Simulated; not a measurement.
# Re5S4PBr2, RPBE: a self-consistent calculation at fixed positions

Program: an electronic-structure code (development build), plane waves with its own PAW datasets. The cell is a slab in vacuum. It was generated, and needn't be a real material.

## Input

Lengths are in Å, energies in eV and positions fractional. Keys for the starting density, mixing and convergence are left out.

```yaml
crystal:
  lattice:
    - [6.07959, 0.0, 0.0]
    - [2.958872, -5.204553, 0.0]
    - [0.0, 0.0, 22.30016863]
  atoms:
    - { symbol: Re, position: [0.987335, 0.412137, 0.61553705] }
    - { symbol: Re, position: [0.363115, 0.65395, 0.38116304] }
    - { symbol: Re, position: [0.633645, 0.106753, 0.52482639] }
    - { symbol: Re, position: [0.440049, 0.645354, 0.52350247] }
    - { symbol: Re, position: [0.587617, 0.059941, 0.38138403] }
    - { symbol: S, position: [0.712394, 0.409509, 0.44235664] }
    - { symbol: S, position: [0.2871, 0.111803, 0.45767413] }
    - { symbol: P, position: [0.023415, 0.460208, 0.45296641] }
    - { symbol: S, position: [0.985623, 0.630479, 0.52705134] }
    - { symbol: S, position: [0.00827, 0.650445, 0.38288666] }
    - { symbol: Br, position: [0.318792, 0.980209, 0.61858869] }
    - { symbol: Br, position: [0.630988, 0.322507, 0.61883696] }
kpoints:
  mp_grid: { grid: [4, 4, 1], shift: [0.0, 0.0, 0.0] }
magnetization:
  spin_polarized: false
scf:
  occupations: { method: gaussian, width: 0.0194 }
  lower_state_search: "off"
hamiltonian:
  pseudopotentials: { kind: paw }
  xc: rpbe
efield:
  axis: 3
  dipole_correction: true
basis:
  ecutwfc: 420
```

## Result

- Free energy: -64345.5273 eV per cell, -5362.1273 eV per atom (its zero depends on the PAW datasets)
- Energy extrapolated to zero smearing: -64345.5261 eV per cell
- Valence electrons: 118
- k-points at the start of the run: 10
- Spin: not polarised

Electrons near each atom are the smooth valence density's integral over a sphere (radii in Å: Re 1.40, S 1.32, P 1.39, Br 1.40). The spheres may overlap, only waves up to 11 Å⁻¹ are summed, and the values aren't ionic charges.

| Atom | Electrons |
|---|---|
| Re 1 | 13.55 |
| Re 2 | 13.54 |
| Re 3 | 13.36 |
| Re 4 | 13.34 |
| Re 5 | 13.25 |
| S 6 | 5.72 |
| S 7 | 5.76 |
| P 8 | 6.38 |
| S 9 | 5.79 |
| S 10 | 5.95 |
| Br 11 | 6.20 |
| Br 12 | 6.26 |

Long-wave Fourier components of the smooth valence density, as its integral over the cell times exp(-iG·r), in electrons:

| h k l | d, Å | Re | Im |
|---|---|---|---|
| 0 0 1 | 22.300 | -98.3 | -4.51 |
| 0 0 2 | 11.150 | 51.0 | 5.63 |
| 0 0 3 | 7.433 | -2.65 | -2.08 |
| 0 0 4 | 5.575 | -23.3 | -4.69 |
| 1 0 0 | 5.285 | -20.8 | 1.34 |
| 1 1 0 | 5.214 | -1.63 | 4.28 |
| 0 1 0 | 5.205 | -10.4 | -2.07 |
| 1 0 1 | 5.143 | 15.7 | 8.92 |
| 1 0 -1 | 5.143 | 21.0 | -12.9 |
| 1 1 1 | 5.077 | 12.3 | -8.07 |
| 1 1 -1 | 5.077 | -11.0 | 0.09 |
| 0 1 1 | 5.068 | 18.9 | -3.10 |
| 0 1 -1 | 5.068 | -1.59 | 6.21 |
| 1 0 2 | 4.776 | -8.43 | -11.2 |

This state isn't known to be the ground state.
